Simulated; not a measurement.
# Ge5, r2SCAN: a self-consistent calculation at fixed positions

Program: an electronic-structure code (development build), plane waves with its own PAW datasets. The system is an isolated atom, molecule or cluster in a periodic box.

## Input

Lengths are in Å, energies in eV and positions fractional. Keys for the starting density, mixing and convergence are left out.

```yaml
crystal:
  lattice:
    - [13.738751, 0.0, 0.0]
    - [0.0, 13.738751, 0.0]
    - [0.0, 0.0, 13.738751]
  atoms:
    - { symbol: Ge, position: [0.353868826, 0.353868826, 0.5] }
    - { symbol: Ge, position: [0.646131174, 0.353868826, 0.5] }
    - { symbol: Ge, position: [0.353868826, 0.646131174, 0.5] }
    - { symbol: Ge, position: [0.5, 0.5, 0.5] }
    - { symbol: Ge, position: [0.646131174, 0.646131174, 0.5] }
kpoints:
  mp_grid: { grid: [1, 1, 1], shift: [0.0, 0.0, 0.0] }
magnetization:
  spin_polarized: false
scf:
  occupations: { method: fermi_dirac }
  lower_state_search: "off"
hamiltonian:
  pseudopotentials: { kind: paw }
  xc: r2scan
basis:
  ecutwfc: 500
```

## Result

- Free energy: -21502.4682 eV per cell, -4300.4936 eV per atom (its zero depends on the PAW datasets)
- Energy extrapolated to zero smearing: -21502.2965 eV per cell
- Valence electrons: 70
- k-points at the start of the run: 1
- Spin: not polarised

Electrons near each atom are the smooth valence density's integral over a sphere (radii in Å: Ge 1.40). The spheres may overlap, only waves up to 11 Å⁻¹ are summed, and the values aren't ionic charges.

| Atom | Electrons |
|---|---|
| Ge 1 | 12.29 |
| Ge 2 | 12.29 |
| Ge 3 | 12.29 |
| Ge 4 | 12.52 |
| Ge 5 | 12.29 |

Long-wave Fourier components of the smooth valence density, as its integral over the cell times exp(-iG·r), in electrons:

| h k l | d, Å | Re | Im |
|---|---|---|---|
| 0 0 1 | 13.739 | -68.2 | 0.00 |
| 0 1 0 | 13.739 | -47.0 | 0.00 |
| 1 0 0 | 13.739 | -47.0 | 0.00 |
| 0 1 1 | 9.715 | 45.8 | 0.00 |
| 0 1 -1 | 9.715 | 45.8 | 0.00 |
| 1 0 1 | 9.715 | 45.8 | 0.00 |
| 1 0 -1 | 9.715 | 45.8 | 0.00 |
| 1 1 0 | 9.715 | 33.2 | 0.00 |
| 1 -1 0 | 9.715 | 33.2 | 0.00 |
| 1 1 1 | 7.932 | -32.4 | 0.00 |
| 1 1 -1 | 7.932 | -32.4 | 0.00 |
| 1 -1 1 | 7.932 | -32.4 | 0.00 |
| 1 -1 -1 | 7.932 | -32.4 | 0.00 |
| 0 0 2 | 6.869 | 63.6 | 0.00 |

This state isn't known to be the ground state.
